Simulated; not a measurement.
# O4TbSb2I, PBE: a self-consistent calculation at fixed positions

Program: an electronic-structure code (development build), plane waves with its own PAW datasets. The cell is a known structure type with other elements put in, then strained and with its atoms displaced. It was generated, and needn't be a real material.

## Input

Lengths are in Å, energies in eV and positions fractional. Keys for the starting density, mixing and convergence are left out.

```yaml
crystal:
  lattice:
    - [3.757461, -0.065885, 0.07566]
    - [-0.065885, 3.780151, -0.092559]
    - [0.185081, -0.226418, 9.162]
  atoms:
    - { symbol: O, position: [0.486344, 0.024794, 0.854553] }
    - { symbol: O, position: [0.989382, 0.498316, 0.856463] }
    - { symbol: O, position: [0.492387, 0.007744, 0.142797] }
    - { symbol: O, position: [0.977164, 0.49138, 0.150043] }
    - { symbol: Tb, position: [0.017178, 0.023724, 0.994449], spin: 6.0 }
    - { symbol: Sb, position: [0.477004, 0.496061, 0.744398] }
    - { symbol: Sb, position: [0.499381, 0.500924, 0.263338] }
    - { symbol: I, position: [0.99393, 0.010546, 0.490672] }
kpoints:
  mp_grid: { grid: [5, 5, 2], shift: [0.5, 0.0, 0.5] }
magnetization:
  spin_polarized: true
scf:
  occupations: { method: fermi_dirac }
hamiltonian:
  pseudopotentials: { kind: paw }
  xc: pbe
basis:
  ecutwfc: 420
```

## Result

- Free energy: -32699.3240 eV per cell, -4087.4155 eV per atom (its zero depends on the PAW datasets)
- Energy extrapolated to zero smearing: -32699.2576 eV per cell
- Valence electrons: 90
- k-points at the start of the run: 25
- Spin: collinear
- Total spin moment of the cell: about 6.0 μB

Electrons near each atom are the smooth valence density's integral over a sphere (radii in Å: O 0.95, Tb 1.40, Sb 1.40, I 1.40). The spheres may overlap, only waves up to 11 Å⁻¹ are summed, and the values aren't ionic charges. The spin moments are the program's own, from other spheres that don't overlap.

| Atom | Electrons | Spin moment, μB |
|---|---|---|
| O 1 | 5.78 | 0.02 |
| O 2 | 5.77 | 0.01 |
| O 3 | 5.73 | 0.02 |
| O 4 | 5.76 | 0.02 |
| Tb 5 | 17.06 | 5.81 |
| Sb 6 | 13.13 | 0.00 |
| Sb 7 | 13.11 | 0.00 |
| I 8 | 15.14 | 0.00 |

Long-wave Fourier components of the smooth valence density, as its integral over the cell times exp(-iG·r), in electrons:

| h k l | d, Å | Re | Im |
|---|---|---|---|
| 0 0 1 | 9.148 | 14.3 | -0.40 |
| 0 0 2 | 4.574 | -0.02 | 3.71 |
| 0 1 0 | 3.775 | 4.72 | -4.34 |
| 1 0 0 | 3.754 | 4.90 | -2.12 |
| 0 1 -1 | 3.550 | 2.21 | -1.85 |
| 1 0 1 | 3.521 | 4.45 | -1.83 |
| 0 1 1 | 3.432 | 3.34 | -2.07 |
| 1 0 -1 | 3.426 | 0.72 | -1.24 |
| 0 0 3 | 3.050 | -12.0 | -0.50 |
| 0 1 -2 | 2.983 | 38.6 | -2.85 |
| 1 0 2 | 2.959 | 38.6 | 1.62 |
| 1 0 -2 | 2.848 | 36.5 | -0.94 |
| 0 1 2 | 2.845 | 37.9 | -0.94 |
| 1 -1 0 | 2.708 | 19.1 | 0.42 |

This state isn't known to be the ground state. An open f shell has many self-consistent states, and a run often ends in a higher one.
